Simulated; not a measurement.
# Tm2Ge4ZrPt3, r2SCAN: a self-consistent calculation at fixed positions

Program: an electronic-structure code (development build), plane waves with its own PAW datasets. The cell is a stack of two films. It was generated, and needn't be a real material.

## Input

Lengths are in Å, energies in eV and positions fractional. Keys for the starting density, mixing and convergence are left out.

```yaml
crystal:
  lattice:
    - [4.231188, 0.021816, 0.029719]
    - [-0.021443, -3.870677, 0.066069]
    - [0.089951, -0.203455, 11.870767]
  atoms:
    - { symbol: Tm, position: [0.651055, 0.706979, 0.288889] }
    - { symbol: Tm, position: [0.647136, 0.22745, 0.552367] }
    - { symbol: Ge, position: [0.19225, 0.706132, 0.098647] }
    - { symbol: Ge, position: [0.71002, 0.19613, 0.084628] }
    - { symbol: Ge, position: [0.231503, 0.727068, 0.482155] }
    - { symbol: Ge, position: [0.176237, 0.251577, 0.346539] }
    - { symbol: Zr, position: [0.065627, 0.051815, 0.744522] }
    - { symbol: Pt, position: [0.535842, 0.537317, 0.74455] }
    - { symbol: Pt, position: [0.054396, 0.514032, 0.89993] }
    - { symbol: Pt, position: [0.498326, 0.025395, 0.890484] }
kpoints:
  mp_grid: { grid: [4, 5, 2], shift: [0.5, 0.0, 0.0] }
magnetization:
  spin_polarized: false
scf:
  occupations: { method: fermi_dirac, width: 0.0202 }
  lower_state_search: standard
hamiltonian:
  pseudopotentials: { kind: paw }
  xc: r2scan
basis:
  ecutwfc: 500
```

## Result

- Free energy: -84864.9351 eV per cell, -8486.4935 eV per atom (its zero depends on the PAW datasets)
- Energy extrapolated to zero smearing: -84864.9142 eV per cell
- Valence electrons: 168
- k-points at the start of the run: 20
- Spin: not polarised

Electrons near each atom are the smooth valence density's integral over a sphere (radii in Å: Tm 1.40, Ge 1.40, Zr 1.40, Pt 1.40). The spheres may overlap, only waves up to 11 Å⁻¹ are summed, and the values aren't ionic charges.

| Atom | Electrons |
|---|---|
| Tm 1 | 20.97 |
| Tm 2 | 21.06 |
| Ge 3 | 12.80 |
| Ge 4 | 12.81 |
| Ge 5 | 13.15 |
| Ge 6 | 13.12 |
| Zr 7 | 10.22 |
| Pt 8 | 17.30 |
| Pt 9 | 17.19 |
| Pt 10 | 17.23 |

Long-wave Fourier components of the smooth valence density, as its integral over the cell times exp(-iG·r), in electrons:

| h k l | d, Å | Re | Im |
|---|---|---|---|
| 0 0 1 | 11.865 | 1.51 | 8.10 |
| 0 0 2 | 5.932 | -1.44 | 17.5 |
| 1 0 0 | 4.231 | -21.3 | 3.80 |
| 1 0 1 | 4.004 | 12.2 | -9.01 |
| 1 0 -1 | 3.966 | 7.28 | 1.99 |
| 0 0 3 | 3.955 | -9.34 | 3.97 |
| 0 1 0 | 3.869 | -9.15 | -0.65 |
| 0 1 1 | 3.716 | 16.0 | 7.26 |
| 0 1 -1 | 3.642 | -14.2 | 6.39 |
| 1 0 2 | 3.469 | 23.6 | -3.34 |
| 1 0 -2 | 3.421 | -9.57 | -12.3 |
| 0 1 2 | 3.293 | 0.70 | -19.3 |
| 0 1 -2 | 3.191 | 17.1 | -12.0 |
| 0 0 4 | 2.966 | -0.79 | -31.6 |

This state isn't known to be the ground state.
